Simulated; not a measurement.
# Lu2Na2S4, a composed functional: a self-consistent calculation at fixed positions

Program: an electronic-structure code (development build), plane waves with its own PAW datasets. The cell is strained, with displaced atoms. It was generated, and needn't be a real material.

## Input

Lengths are in Å, energies in eV and positions fractional. Keys for the starting density, mixing and convergence are left out.

```yaml
crystal:
  lattice:
    - [5.795646, 3.210122, 0.039761]
    - [-2.063748, 3.438522, 0.01263]
    - [0.089002, -2.216158, 6.754032]
  atoms:
    - { symbol: Lu, position: [0.267102, 0.725804, 0.498334] }
    - { symbol: Lu, position: [0.744856, 0.217823, 0.489967] }
    - { symbol: Na, position: [0.985257, 0.017495, 0.996988] }
    - { symbol: Na, position: [0.505572, 0.534136, 0.010419] }
    - { symbol: S, position: [0.122114, 0.367172, 0.734717] }
    - { symbol: S, position: [0.624538, 0.853803, 0.709024] }
    - { symbol: S, position: [0.374849, 0.155484, 0.261823] }
    - { symbol: S, position: [0.859507, 0.646148, 0.274575] }
kpoints:
  mp_grid: { grid: [3, 5, 3], shift: [0.0, 0.0, 0.5] }
magnetization:
  spin_polarized: false
scf:
  occupations: { method: fermi_dirac, width: 0.0523 }
  lower_state_search: "off"
hamiltonian:
  pseudopotentials: { kind: paw }
  xc: { exchange: r2scan, correlation: pbe }
basis:
  ecutwfc: 500
```

## Result

- Free energy: -36100.8138 eV per cell, -4512.6017 eV per atom (its zero depends on the PAW datasets)
- Energy extrapolated to zero smearing: -36100.8138 eV per cell
- Valence electrons: 92
- k-points at the start of the run: 23
- Spin: not polarised

Electrons near each atom are the smooth valence density's integral over a sphere (radii in Å: Lu 1.40, Na 1.40, S 1.32). The spheres may overlap, only waves up to 11 Å⁻¹ are summed, and the values aren't ionic charges.

| Atom | Electrons |
|---|---|
| Lu 1 | 22.75 |
| Lu 2 | 22.82 |
| Na 3 | 8.23 |
| Na 4 | 8.25 |
| S 5 | 5.39 |
| S 6 | 5.50 |
| S 7 | 5.45 |
| S 8 | 5.46 |

Long-wave Fourier components of the smooth valence density, as its integral over the cell times exp(-iG·r), in electrons:

| h k l | d, Å | Re | Im |
|---|---|---|---|
| 0 0 1 | 6.766 | -31.9 | -2.15 |
| 1 0 0 | 6.547 | -3.46 | 1.55 |
| 1 0 -1 | 5.102 | 1.80 | -1.20 |
| 1 0 1 | 4.389 | 4.53 | 1.26 |
| 0 1 0 | 3.850 | 0.64 | 1.00 |
| 0 1 -1 | 3.836 | 0.18 | -0.43 |
| 1 -1 0 | 3.432 | -20.2 | 10.6 |
| 0 0 2 | 3.383 | 37.9 | 1.27 |
| 1 1 -1 | 3.325 | -21.7 | -5.23 |
| 1 -1 1 | 3.295 | 36.4 | -5.34 |
| 2 0 0 | 3.273 | -22.3 | 3.41 |
| 1 1 0 | 3.216 | 36.6 | 3.21 |
| 1 0 -2 | 3.208 | -0.85 | -0.99 |
| 2 0 -1 | 3.136 | 36.9 | -3.15 |

This state isn't known to be the ground state.
